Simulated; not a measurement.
# Si2Fe4F8, a composed functional: a self-consistent calculation at fixed positions

Program: an electronic-structure code (development build), plane waves with its own PAW datasets. The cell is a known structure type with other elements put in, then strained and with its atoms displaced. It was generated, and needn't be a real material.

## Input

Lengths are in Å, energies in eV and positions fractional. Keys for the starting density, mixing and convergence are left out.

```yaml
crystal:
  lattice:
    - [-0.002227, 4.337112, 4.332854]
    - [4.324201, 0.007576, 4.323051]
    - [4.326726, 4.329833, 0.005052]
  atoms:
    - { symbol: Si, position: [0.136826, 0.113338, 0.121981] }
    - { symbol: Si, position: [0.879168, 0.901819, 0.879719] }
    - { symbol: Fe, position: [0.494854, 0.497067, 0.522702] }
    - { symbol: Fe, position: [0.007862, 0.516204, 0.49222] }
    - { symbol: Fe, position: [0.475425, 0.513853, 0.98709] }
    - { symbol: Fe, position: [0.481998, 0.025445, 0.487129] }
    - { symbol: F, position: [0.261592, 0.26756, 0.230101] }
    - { symbol: F, position: [0.242966, 0.748686, 0.748679] }
    - { symbol: F, position: [0.238762, 0.246921, 0.784598] }
    - { symbol: F, position: [0.768978, 0.233965, 0.735137] }
    - { symbol: F, position: [0.748191, 0.256385, 0.255748] }
    - { symbol: F, position: [0.745711, 0.727233, 0.77019] }
    - { symbol: F, position: [0.25988, 0.754616, 0.234295] }
    - { symbol: F, position: [0.751329, 0.75461, 0.240746] }
kpoints:
  mp_grid: { grid: [4, 4, 4], shift: [0.5, 0.5, 0.5] }
magnetization:
  spin_polarized: false
scf:
  occupations: { method: fermi_dirac }
  lower_state_search: "off"
hamiltonian:
  pseudopotentials: { kind: paw }
  xc: { exchange: r2scan, correlation: pbesol }
basis:
  ecutwfc: 500
```

## Result

- Free energy: -25714.9342 eV per cell, -1836.7810 eV per atom (its zero depends on the PAW datasets)
- Energy extrapolated to zero smearing: -25714.6717 eV per cell
- Valence electrons: 128
- k-points at the start of the run: 32
- Spin: not polarised

Electrons near each atom are the smooth valence density's integral over a sphere (radii in Å: Si 1.40, Fe 1.40, F 0.96). The spheres may overlap, only waves up to 11 Å⁻¹ are summed, and the values aren't ionic charges.

| Atom | Electrons |
|---|---|
| Si 1 | 4.55 |
| Si 2 | 4.65 |
| Fe 3 | 15.44 |
| Fe 4 | 15.37 |
| Fe 5 | 15.60 |
| Fe 6 | 15.35 |
| F 7 | 6.80 |
| F 8 | 6.82 |
| F 9 | 6.84 |
| F 10 | 6.85 |
| F 11 | 6.76 |
| F 12 | 6.74 |
| F 13 | 6.82 |
| F 14 | 6.80 |

Long-wave Fourier components of the smooth valence density, as its integral over the cell times exp(-iG·r), in electrons:

| h k l | d, Å | Re | Im |
|---|---|---|---|
| 1 0 0 | 5.004 | -23.9 | -4.92 |
| 1 1 1 | 5.001 | 23.3 | 2.66 |
| 0 0 1 | 4.993 | -21.3 | 1.10 |
| 0 1 0 | 4.989 | -25.0 | 0.04 |
| 1 0 1 | 4.330 | -0.04 | -2.18 |
| 0 1 1 | 4.327 | 0.17 | -0.50 |
| 1 1 0 | 4.325 | 0.70 | 3.44 |
| 2 1 1 | 3.065 | -1.41 | -6.67 |
| 1 0 -1 | 3.061 | 1.83 | -1.18 |
| 1 1 2 | 3.061 | -2.58 | -3.31 |
| 1 -1 0 | 3.060 | 2.39 | 0.06 |
| 1 2 1 | 3.057 | -1.95 | 1.37 |
| 0 1 -1 | 3.055 | 2.21 | 4.89 |
| 2 0 1 | 2.613 | -23.1 | 2.43 |

This state isn't known to be the ground state.
